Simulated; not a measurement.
# TaGa3, r2SCAN with spin-orbit coupling: a self-consistent calculation at fixed positions

Program: an electronic-structure code (development build), plane waves with its own PAW datasets. The cell matches entry 1522718 of the Crystallography Open Database, at 1.021 times its volume per atom.

## Input

Lengths are in Å, energies in eV and positions fractional. Keys for the starting density, mixing and convergence are left out.

```yaml
crystal:
  lattice:
    - [0.0, 3.822224, 0.0]
    - [3.822224, 0.0, 0.0]
    - [1.911112, 1.911112, -4.382065]
  atoms:
    - { symbol: Ta, position: [0.0, 0.0, 0.0] }
    - { symbol: Ga, position: [0.75, 0.25, 0.5] }
    - { symbol: Ga, position: [0.25, 0.75, 0.5] }
    - { symbol: Ga, position: [0.5, 0.5, 0.0] }
kpoints:
  mp_grid: { grid: [5, 5, 4], shift: [0.5, 0.5, 0.5] }
magnetization:
  noncollinear: true
  spin_orbit: true
scf:
  occupations: { method: cold, width: 0.0316 }
hamiltonian:
  pseudopotentials: { kind: paw_fr }
  xc: r2scan
basis:
  ecutwfc: 500
```

## Result

- Free energy: -21284.6063 eV per cell, -5321.1516 eV per atom (its zero depends on the PAW datasets)
- Energy extrapolated to zero smearing: -21284.6063 eV per cell
- Valence electrons: 52
- k-points at the start of the run: 30
- Spin: spinor wavefunctions, with every site's spin moment under 0.01 μB

Electrons near each atom are the smooth valence density's integral over a sphere (radii in Å: Ta 1.40, Ga 1.40). The spheres may overlap, only waves up to 11 Å⁻¹ are summed, and the values aren't ionic charges.

| Atom | Electrons |
|---|---|
| Ta 1 | 11.21 |
| Ga 2 | 12.18 |
| Ga 3 | 12.18 |
| Ga 4 | 12.26 |

Long-wave Fourier components of the smooth valence density, as its integral over the cell times exp(-iG·r), in electrons:

| h k l | d, Å | Re | Im |
|---|---|---|---|
| 0 0 1 | 4.382 | -1.53 | 0.00 |
| 0 1 0 | 3.503 | -2.05 | 0.00 |
| 0 1 1 | 3.503 | -2.05 | 0.00 |
| 1 0 0 | 3.503 | -2.05 | 0.00 |
| 1 0 1 | 3.503 | -2.05 | 0.00 |
| 1 1 1 | 2.703 | -2.82 | 0.00 |
| 1 -1 0 | 2.703 | -2.84 | 0.00 |
| 0 1 2 | 2.321 | -3.34 | 0.00 |
| 0 1 -1 | 2.321 | -3.33 | 0.00 |
| 1 0 2 | 2.321 | -3.34 | 0.00 |
| 1 0 -1 | 2.321 | -3.33 | 0.00 |
| 1 1 0 | 2.300 | 27.5 | 0.00 |
| 1 1 2 | 2.300 | 27.5 | 0.00 |
| 1 -1 1 | 2.300 | 27.5 | 0.00 |

This state isn't known to be the ground state.
